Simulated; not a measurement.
# TlSmO3, PBEsol: a self-consistent calculation at fixed positions

Program: an electronic-structure code (development build), plane waves with its own PAW datasets. The cell is a known structure type with other elements put in, at an estimated volume. It was generated, and needn't be a real material.

## Input

Lengths are in Å, energies in eV and positions fractional. Keys for the starting density, mixing and convergence are left out.

```yaml
crystal:
  lattice:
    - [4.150896, 0.0, 0.0]
    - [0.0, 4.150896, 0.0]
    - [0.0, 0.0, 4.150896]
  atoms:
    - { symbol: Tl, position: [0.5, 0.5, 0.5] }
    - { symbol: Sm, position: [0.0, 0.0, 0.0] }
    - { symbol: O, position: [0.5, 0.5, 0.0] }
    - { symbol: O, position: [0.0, 0.5, 0.5] }
    - { symbol: O, position: [0.5, 0.0, 0.5] }
kpoints:
  mp_grid: { grid: [4, 4, 4], shift: [0.5, 0.5, 0.5] }
magnetization:
  spin_polarized: false
scf:
  occupations: { method: fermi_dirac }
  lower_state_search: "off"
hamiltonian:
  pseudopotentials: { kind: paw }
  xc: pbesol
basis:
  ecutwfc: 420
```

## Result

- Free energy: -21117.4717 eV per cell, -4223.4943 eV per atom (its zero depends on the PAW datasets)
- Energy extrapolated to zero smearing: -21116.9995 eV per cell
- Valence electrons: 47
- k-points at the start of the run: 4
- Spin: not polarised

Electrons near each atom are the smooth valence density's integral over a sphere (radii in Å: Tl 1.40, Sm 1.40, O 0.95). The spheres may overlap, only waves up to 11 Å⁻¹ are summed, and the values aren't ionic charges.

| Atom | Electrons |
|---|---|
| Tl 1 | 11.96 |
| Sm 2 | 13.42 |
| O 3 | 5.64 |
| O 4 | 5.64 |
| O 5 | 5.64 |

Long-wave Fourier components of the smooth valence density, as its integral over the cell times exp(-iG·r), in electrons:

| h k l | d, Å | Re | Im |
|---|---|---|---|
| 0 0 1 | 4.151 | -3.19 | 0.00 |
| 0 1 0 | 4.151 | -3.19 | 0.00 |
| 1 0 0 | 4.151 | -3.19 | 0.00 |
| 0 1 1 | 2.935 | 10.7 | 0.00 |
| 0 1 -1 | 2.935 | 10.7 | 0.00 |
| 1 0 1 | 2.935 | 10.7 | 0.00 |
| 1 0 -1 | 2.935 | 10.7 | 0.00 |
| 1 1 0 | 2.935 | 10.7 | 0.00 |
| 1 -1 0 | 2.935 | 10.7 | 0.00 |
| 1 1 1 | 2.397 | 12.7 | 0.00 |
| 1 1 -1 | 2.397 | 12.7 | 0.00 |
| 1 -1 1 | 2.397 | 12.7 | 0.00 |
| 1 -1 -1 | 2.397 | 12.7 | 0.00 |
| 0 0 2 | 2.075 | 19.1 | 0.00 |

This state isn't known to be the ground state.
